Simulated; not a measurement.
# Hg4Br4MnAg3S4, LDA: a self-consistent calculation at fixed positions

Program: an electronic-structure code (development build), plane waves with its own PAW datasets. The cell is a crystal's, with a point defect. It was generated, and needn't be a real material.

## Input

Lengths are in Å, energies in eV and positions fractional. Keys for the starting density, mixing and convergence are left out.

```yaml
crystal:
  lattice:
    - [9.525672, -0.083089, -0.058117]
    - [-0.040141, 4.629063, 0.124698]
    - [-0.05678, 0.252179, 9.461608]
  atoms:
    - { symbol: Hg, position: [0.27145, 0.518911, 0.770964] }
    - { symbol: Hg, position: [0.74577, 0.487181, 0.23119] }
    - { symbol: Br, position: [0.247412, 0.979483, 0.994625] }
    - { symbol: Br, position: [0.751868, 0.994592, 0.023011] }
    - { symbol: Br, position: [0.247544, 0.030699, 0.496498] }
    - { symbol: Br, position: [0.753597, 0.976644, 0.521724] }
    - { symbol: Mn, position: [0.086301, 0.989523, 0.21856], spin: 4.5 }
    - { symbol: Ag, position: [0.425365, 0.99352, 0.2131] }
    - { symbol: Ag, position: [0.572727, 0.994209, 0.797051] }
    - { symbol: Ag, position: [0.931401, 0.996784, 0.788059] }
    - { symbol: S, position: [0.017241, 0.508989, 0.745917] }
    - { symbol: S, position: [0.481633, 0.485906, 0.743382] }
    - { symbol: S, position: [0.497454, 0.474646, 0.233381] }
    - { symbol: S, position: [0.00092, 0.48761, 0.2422] }
    - { symbol: Hg, position: [0.000376, 0.492996, 0.490176] }
    - { symbol: Hg, position: [0.496742, 0.474474, 0.501636] }
kpoints:
  mp_grid: { grid: [2, 4, 2], shift: [0.0, 0.5, 0.5] }
magnetization:
  spin_polarized: true
scf:
  occupations: { method: fermi_dirac, width: 0.025 }
hamiltonian:
  pseudopotentials: { kind: paw }
  xc: lda
basis:
  ecutwfc: 420
```

## Result

- Free energy: -94559.9561 eV per cell, -5909.9973 eV per atom (its zero depends on the PAW datasets)
- Energy extrapolated to zero smearing: -94559.9505 eV per cell
- Valence electrons: 204
- k-points at the start of the run: 8
- Spin: collinear

Electrons near each atom are the smooth valence density's integral over a sphere (radii in Å: Hg 1.40, Br 1.40, Mn 1.40, Ag 1.40, S 1.32). The spheres may overlap, only waves up to 11 Å⁻¹ are summed, and the values aren't ionic charges. The spin moments are the program's own, from other spheres that don't overlap.

| Atom | Electrons | Spin moment, μB |
|---|---|---|
| Hg 1 | 18.93 | 0.00 |
| Hg 2 | 18.63 | -0.01 |
| Br 3 | 6.06 | 0.04 |
| Br 4 | 6.03 | 0.01 |
| Br 5 | 6.00 | 0.03 |
| Br 6 | 5.98 | 0.01 |
| Mn 7 | 13.92 | 3.90 |
| Ag 8 | 18.09 | 0.01 |
| Ag 9 | 17.97 | 0.00 |
| Ag 10 | 17.99 | 0.00 |
| S 11 | 5.36 | 0.00 |
| S 12 | 5.89 | 0.00 |
| S 13 | 5.39 | -0.01 |
| S 14 | 5.42 | 0.00 |
| Hg 15 | 18.62 | 0.01 |
| Hg 16 | 18.60 | 0.00 |

Long-wave Fourier components of the smooth valence density, as its integral over the cell times exp(-iG·r), in electrons:

| h k l | d, Å | Re | Im |
|---|---|---|---|
| 1 0 0 | 9.524 | -6.34 | -1.56 |
| 0 0 1 | 9.451 | -16.1 | 2.36 |
| 1 0 -1 | 6.747 | -10.3 | 0.12 |
| 1 0 1 | 6.671 | 5.00 | 1.84 |
| 2 0 0 | 4.762 | 33.1 | 5.36 |
| 0 0 2 | 4.726 | -49.7 | 2.22 |
| 0 1 0 | 4.624 | -1.74 | -0.88 |
| 2 0 -1 | 4.272 | -23.0 | -4.18 |
| 1 0 -2 | 4.252 | 5.83 | -2.41 |
| 0 1 1 | 4.244 | 37.0 | 8.26 |
| 2 0 1 | 4.233 | -29.2 | 3.60 |
| 1 0 2 | 4.214 | 2.44 | 3.85 |
| 1 -1 0 | 4.187 | -2.73 | -1.24 |
| 1 1 0 | 4.132 | 1.62 | 3.47 |

This state isn't known to be the ground state.
